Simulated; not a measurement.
# O2F2Ba2Pd, r2SCAN: a self-consistent calculation at fixed positions

Program: an electronic-structure code (development build), plane waves with its own PAW datasets. The cell is a crystal's, with a point defect. It was generated, and needn't be a real material.

## Input

Lengths are in Å, energies in eV and positions fractional. Keys for the starting density, mixing and convergence are left out.

```yaml
crystal:
  lattice:
    - [-0.008244, 4.135104, 0.013488]
    - [4.247039, -0.008244, 0.032284]
    - [2.064629, 2.040549, -7.324877]
  atoms:
    - { symbol: O, position: [0.749681, 0.244503, 0.507035] }
    - { symbol: F, position: [0.259927, 0.750677, 0.490709] }
    - { symbol: Ba, position: [0.38647, 0.371788, 0.264503] }
    - { symbol: Ba, position: [0.605567, 0.641231, 0.733888] }
    - { symbol: F, position: [0.490329, 0.002081, 0.999758] }
    - { symbol: O, position: [0.992627, 0.482687, 0.994445] }
    - { symbol: Pd, position: [0.008134, 0.00964, 0.007448] }
kpoints:
  mp_grid: { grid: [5, 5, 3], shift: [0.0, 0.0, 0.0] }
magnetization:
  spin_polarized: false
scf:
  occupations: { method: fermi_dirac }
  lower_state_search: "off"
hamiltonian:
  pseudopotentials: { kind: paw }
  xc: r2scan
basis:
  ecutwfc: 500
```

## Result

- Free energy: -21676.6281 eV per cell, -3096.6612 eV per atom (its zero depends on the PAW datasets)
- Energy extrapolated to zero smearing: -21676.5383 eV per cell
- Valence electrons: 64
- k-points at the start of the run: 38
- Spin: not polarised

Electrons near each atom are the smooth valence density's integral over a sphere (radii in Å: O 0.95, F 0.96, Ba 1.40, Pd 1.40). The spheres may overlap, only waves up to 11 Å⁻¹ are summed, and the values aren't ionic charges.

| Atom | Electrons |
|---|---|
| O 1 | 5.50 |
| F 2 | 6.71 |
| Ba 3 | 7.36 |
| Ba 4 | 7.36 |
| F 5 | 6.77 |
| O 6 | 5.64 |
| Pd 7 | 17.38 |

Long-wave Fourier components of the smooth valence density, as the integral over the cell of the density times exp(-iG·r), in electrons:

| h k l | d, Å | Re | Im |
|---|---|---|---|
| 0 0 1 | 7.347 | 14.7 | -0.70 |
| 0 1 0 | 4.096 | 7.89 | -0.28 |
| 0 1 1 | 4.063 | 7.84 | -2.97 |
| 1 0 0 | 3.987 | 4.52 | -1.94 |
| 1 0 1 | 3.974 | 6.86 | -0.57 |
| 0 0 2 | 3.674 | 26.1 | -0.70 |
| 0 1 -1 | 3.233 | 18.7 | -1.88 |
| 0 1 2 | 3.185 | 18.0 | -1.95 |
| 1 0 -1 | 3.170 | 17.4 | 0.77 |
| 1 0 2 | 3.150 | 18.2 | -2.35 |
| 1 -1 0 | 2.969 | -1.72 | 0.89 |
| 1 1 1 | 2.957 | -1.81 | -2.94 |
| 1 -1 1 | 2.758 | 9.55 | -1.13 |
| 1 1 0 | 2.757 | 11.2 | -2.32 |

This state isn't known to be the ground state.
